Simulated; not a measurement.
# Cs3Cl9Mn3, PBE: a self-consistent calculation at fixed positions

Program: an electronic-structure code (development build), plane waves with its own PAW datasets. The cell is a slab in vacuum. It was generated, and needn't be a real material.

## Input

Lengths are in Å, energies in eV and positions fractional. Keys for the starting density, mixing and convergence are left out.

```yaml
crystal:
  lattice:
    - [10.166439, 0.0, 0.0]
    - [-0.076497, -7.161605, 0.0]
    - [0.0, 0.0, 13.718882]
  atoms:
    - { symbol: Cs, position: [0.478788, 0.906984, 0.237906] }
    - { symbol: Cs, position: [0.181895, 0.442984, 0.290532] }
    - { symbol: Cl, position: [0.510767, 0.420223, 0.250941] }
    - { symbol: Cl, position: [0.660328, 0.634695, 0.062594] }
    - { symbol: Cl, position: [0.630191, 0.180361, 0.06273] }
    - { symbol: Cl, position: [0.087419, 0.956791, 0.298903] }
    - { symbol: Cl, position: [0.310312, 0.668613, 0.080384] }
    - { symbol: Cl, position: [0.25696, 0.208462, 0.067578] }
    - { symbol: Cs, position: [0.962793, 0.952193, 0.071766] }
    - { symbol: Mn, position: [0.904653, 0.906989, 0.349445] }
    - { symbol: Mn, position: [0.7606, 0.391259, 0.133868] }
    - { symbol: Mn, position: [0.479583, 0.430498, 0.076417] }
    - { symbol: Cl, position: [0.805748, 0.172331, 0.270304] }
    - { symbol: Cl, position: [0.853315, 0.688837, 0.261049] }
    - { symbol: Cl, position: [0.92178, 0.442067, 0.06029] }
kpoints:
  mp_grid: { grid: [2, 3, 1], shift: [0.0, 0.5, 0.0] }
magnetization:
  spin_polarized: false
scf:
  occupations: { method: fermi_dirac }
  lower_state_search: "off"
hamiltonian:
  pseudopotentials: { kind: paw }
  xc: pbe
basis:
  ecutwfc: 420
```

## Result

- Free energy: -38434.8888 eV per cell, -2562.3259 eV per atom (its zero depends on the PAW datasets)
- Energy extrapolated to zero smearing: -38434.4887 eV per cell
- Valence electrons: 135
- k-points at the start of the run: 4
- Spin: not polarised

Electrons near each atom are the smooth valence density's integral over a sphere (radii in Å: Cs 1.40, Cl 1.28, Mn 1.40). The spheres may overlap, only waves up to 11 Å⁻¹ are summed, and the values aren't ionic charges.

| Atom | Electrons |
|---|---|
| Cs 1 | 6.68 |
| Cs 2 | 6.68 |
| Cl 3 | 6.20 |
| Cl 4 | 6.28 |
| Cl 5 | 6.28 |
| Cl 6 | 6.39 |
| Cl 7 | 6.19 |
| Cl 8 | 6.15 |
| Cs 9 | 6.69 |
| Mn 10 | 14.91 |
| Mn 11 | 14.97 |
| Mn 12 | 14.20 |
| Cl 13 | 6.21 |
| Cl 14 | 6.36 |
| Cl 15 | 6.43 |

Long-wave Fourier components of the smooth valence density, as its integral over the cell times exp(-iG·r), in electrons:

| h k l | d, Å | Re | Im |
|---|---|---|---|
| 0 0 1 | 13.719 | 48.1 | -90.4 |
| 1 0 0 | 10.166 | 2.02 | 23.3 |
| 1 0 1 | 8.168 | -2.83 | 1.78 |
| 1 0 -1 | 8.168 | -36.9 | 12.1 |
| 0 1 0 | 7.162 | -13.4 | -8.38 |
| 0 0 2 | 6.859 | -9.56 | -32.0 |
| 0 1 1 | 6.349 | -29.2 | -11.6 |
| 0 1 -1 | 6.349 | -23.5 | -21.0 |
| 1 -1 0 | 5.884 | 21.5 | -13.8 |
| 1 1 0 | 5.825 | 28.1 | 10.1 |
| 1 0 2 | 5.686 | -2.15 | 20.7 |
| 1 0 -2 | 5.686 | -17.0 | -29.2 |
| 1 -1 1 | 5.408 | -9.71 | -24.0 |
| 1 -1 -1 | 5.408 | 6.44 | 1.53 |

This state isn't known to be the ground state.
